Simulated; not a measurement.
# S5Be5O20, r2SCAN: a self-consistent calculation at fixed positions

Program: an electronic-structure code (development build), plane waves with its own PAW datasets. The cell is a slab in vacuum. It was generated, and needn't be a real material.

## Input

Lengths are in Å, energies in eV and positions fractional. Keys for the starting density, mixing and convergence are left out.

```yaml
crystal:
  lattice:
    - [4.629171, 0.0, 0.0]
    - [2.18827, 3.916218, 0.0]
    - [0.0, 0.0, 34.07626048]
  atoms:
    - { symbol: S, position: [0.765929, 0.852107, 0.29158073] }
    - { symbol: S, position: [0.343842, 0.578165, 0.40059517] }
    - { symbol: S, position: [0.931803, 0.301394, 0.50867587] }
    - { symbol: S, position: [0.505155, 0.021703, 0.61755007] }
    - { symbol: S, position: [0.085235, 0.755268, 0.7242846] }
    - { symbol: Be, position: [0.411606, 0.546485, 0.32102314] }
    - { symbol: Be, position: [0.989828, 0.265826, 0.42789976] }
    - { symbol: Be, position: [0.573691, 0.956914, 0.53631447] }
    - { symbol: Be, position: [0.148199, 0.718786, 0.64286538] }
    - { symbol: Be, position: [0.756859, 0.438119, 0.7499902] }
    - { symbol: O, position: [0.498369, 0.220524, 0.29321201] }
    - { symbol: O, position: [0.100087, 0.940782, 0.40033129] }
    - { symbol: O, position: [0.679961, 0.655166, 0.50785654] }
    - { symbol: O, position: [0.258177, 0.390174, 0.61919611] }
    - { symbol: O, position: [0.819912, 0.115022, 0.72491017] }
    - { symbol: O, position: [0.07156, 0.82337, 0.30274596] }
    - { symbol: O, position: [0.675322, 0.544582, 0.41180562] }
    - { symbol: O, position: [0.257887, 0.260499, 0.52066321] }
    - { symbol: O, position: [0.817064, 0.009478, 0.62652304] }
    - { symbol: O, position: [0.408945, 0.728833, 0.73601635] }
    - { symbol: O, position: [0.648705, 0.681371, 0.31657218] }
    - { symbol: O, position: [0.232025, 0.410092, 0.42735631] }
    - { symbol: O, position: [0.824995, 0.126316, 0.53477638] }
    - { symbol: O, position: [0.402867, 0.848822, 0.64270576] }
    - { symbol: O, position: [0.958808, 0.592067, 0.75055948] }
    - { symbol: O, position: [0.809708, 0.678762, 0.24944052] }
    - { symbol: O, position: [0.388838, 0.402787, 0.36012961] }
    - { symbol: O, position: [0.980603, 0.150999, 0.46904071] }
    - { symbol: O, position: [0.55093, 0.86921, 0.57524378] }
    - { symbol: O, position: [0.136101, 0.584753, 0.68742206] }
kpoints:
  mp_grid: { grid: [5, 5, 1], shift: [0.0, 0.0, 0.0] }
magnetization:
  spin_polarized: false
scf:
  occupations: { method: fermi_dirac, width: 0.0283 }
  lower_state_search: "off"
hamiltonian:
  pseudopotentials: { kind: paw }
  xc: r2scan
efield:
  axis: 3
  dipole_correction: true
basis:
  ecutwfc: 500
```

## Result

- Free energy: -16366.0996 eV per cell, -545.5367 eV per atom (its zero depends on the PAW datasets)
- Energy extrapolated to zero smearing: -16366.0807 eV per cell
- Valence electrons: 160
- k-points at the start of the run: 13
- Spin: not polarised

Electrons near each atom are the smooth valence density's integral over a sphere (radii in Å: S 1.32, Be 1.31, O 0.95). The spheres may overlap, only waves up to 11 Å⁻¹ are summed, and the values aren't ionic charges.

| Atom | Electrons |
|---|---|
| S 1 | 10.14 |
| S 2 | 9.93 |
| S 3 | 10.57 |
| S 4 | 10.33 |
| S 5 | 10.43 |
| Be 6 | 5.62 |
| Be 7 | 5.95 |
| Be 8 | 6.05 |
| Be 9 | 5.29 |
| Be 10 | 4.89 |
| O 11 | 5.99 |
| O 12 | 6.07 |
| O 13 | 6.13 |
| O 14 | 6.08 |
| O 15 | 6.05 |
| O 16 | 6.14 |
| O 17 | 6.04 |
| O 18 | 6.07 |
| O 19 | 6.10 |
| O 20 | 6.02 |
| O 21 | 6.18 |
| O 22 | 6.14 |
| O 23 | 6.12 |
| O 24 | 6.20 |
| O 25 | 6.18 |
| O 26 | 5.63 |
| O 27 | 5.97 |
| O 28 | 6.09 |
| O 29 | 6.01 |
| O 30 | 6.11 |

Long-wave Fourier components of the smooth valence density, as its integral over the cell times exp(-iG·r), in electrons:

| h k l | d, Å | Re | Im |
|---|---|---|---|
| 0 0 1 | 34.076 | -93.5 | 5.76 |
| 0 0 2 | 17.038 | -12.3 | 1.17 |
| 0 0 3 | 11.359 | 29.5 | -5.75 |
| 0 0 4 | 8.519 | 13.2 | -2.73 |
| 0 0 5 | 6.815 | -17.5 | 6.11 |
| 0 0 6 | 5.679 | -13.5 | 5.60 |
| 0 0 7 | 4.868 | 12.5 | -7.76 |
| 0 0 8 | 4.260 | 19.4 | -17.4 |
| 1 0 0 | 4.041 | 1.61 | 2.46 |
| 1 0 1 | 4.013 | 7.92 | 8.11 |
| 1 0 -1 | 4.013 | -4.57 | -4.26 |
| 1 0 2 | 3.932 | 0.80 | -0.62 |
| 1 0 -2 | 3.932 | -3.04 | -4.49 |
| 1 1 0 | 3.929 | -2.78 | 8.83 |

This state isn't known to be the ground state.
